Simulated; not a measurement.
# Ir2O4, r2SCAN: a self-consistent calculation at fixed positions

Program: an electronic-structure code (development build), plane waves with its own PAW datasets. The cell is a known structure type with other elements put in, at an estimated volume. It was generated, and needn't be a real material.

## Input

Lengths are in Å, energies in eV and positions fractional. Keys for the starting density, mixing and convergence are left out.

```yaml
crystal:
  lattice:
    - [4.60269117, 0.0, 0.0]
    - [0.0, 4.60269117, 0.0]
    - [0.0, 0.0, 3.02558676]
  atoms:
    - { symbol: Ir, position: [0.0, 0.0, 0.0], spin: 5.0 }
    - { symbol: Ir, position: [0.5, 0.5, 0.5], spin: 5.0 }
    - { symbol: O, position: [0.304, 0.304, 0.0] }
    - { symbol: O, position: [0.696, 0.696, 0.0] }
    - { symbol: O, position: [0.804, 0.196, 0.5] }
    - { symbol: O, position: [0.196, 0.804, 0.5] }
kpoints:
  mp_grid: { grid: [4, 4, 6], shift: [0.5, 0.5, 0.0] }
magnetization:
  spin_polarized: true
scf:
  occupations: { method: fermi_dirac }
hamiltonian:
  pseudopotentials: { kind: paw }
  xc: r2scan
basis:
  ecutwfc: 500
```

## Result

- Free energy: -26166.9093 eV per cell, -4361.1516 eV per atom (its zero depends on the PAW datasets)
- Energy extrapolated to zero smearing: -26166.8560 eV per cell
- Valence electrons: 58
- k-points at the start of the run: 12
- Spin: collinear, with every site's spin moment under 0.01 μB

Electrons near each atom are the smooth valence density's integral over a sphere (radii in Å: Ir 1.40, O 0.95). The spheres may overlap, only waves up to 11 Å⁻¹ are summed, and the values aren't ionic charges.

| Atom | Electrons |
|---|---|
| Ir 1 | 16.61 |
| Ir 2 | 16.61 |
| O 3 | 5.81 |
| O 4 | 5.81 |
| O 5 | 5.81 |
| O 6 | 5.81 |

Long-wave Fourier components of the smooth valence density, as its integral over the cell times exp(-iG·r), in electrons:

| h k l | d, Å | Re | Im |
|---|---|---|---|
| 1 1 0 | 3.255 | 23.0 | 0.00 |
| 1 -1 0 | 3.255 | 23.0 | 0.00 |
| 0 1 1 | 2.528 | 11.1 | 0.00 |
| 0 1 -1 | 2.528 | 11.1 | 0.00 |
| 1 0 1 | 2.528 | 11.1 | 0.00 |
| 1 0 -1 | 2.528 | 11.1 | 0.00 |
| 0 2 0 | 2.301 | 3.43 | 0.00 |
| 2 0 0 | 2.301 | 3.43 | 0.00 |
| 1 1 1 | 2.216 | -12.1 | 0.00 |
| 1 1 -1 | 2.216 | -12.1 | 0.00 |
| 1 -1 1 | 2.216 | 12.1 | 0.00 |
| 1 -1 -1 | 2.216 | 12.1 | 0.00 |
| 1 2 0 | 2.058 | 7.46 | 0.00 |
| 1 -2 0 | 2.058 | -7.46 | 0.00 |

This state isn't known to be the ground state.
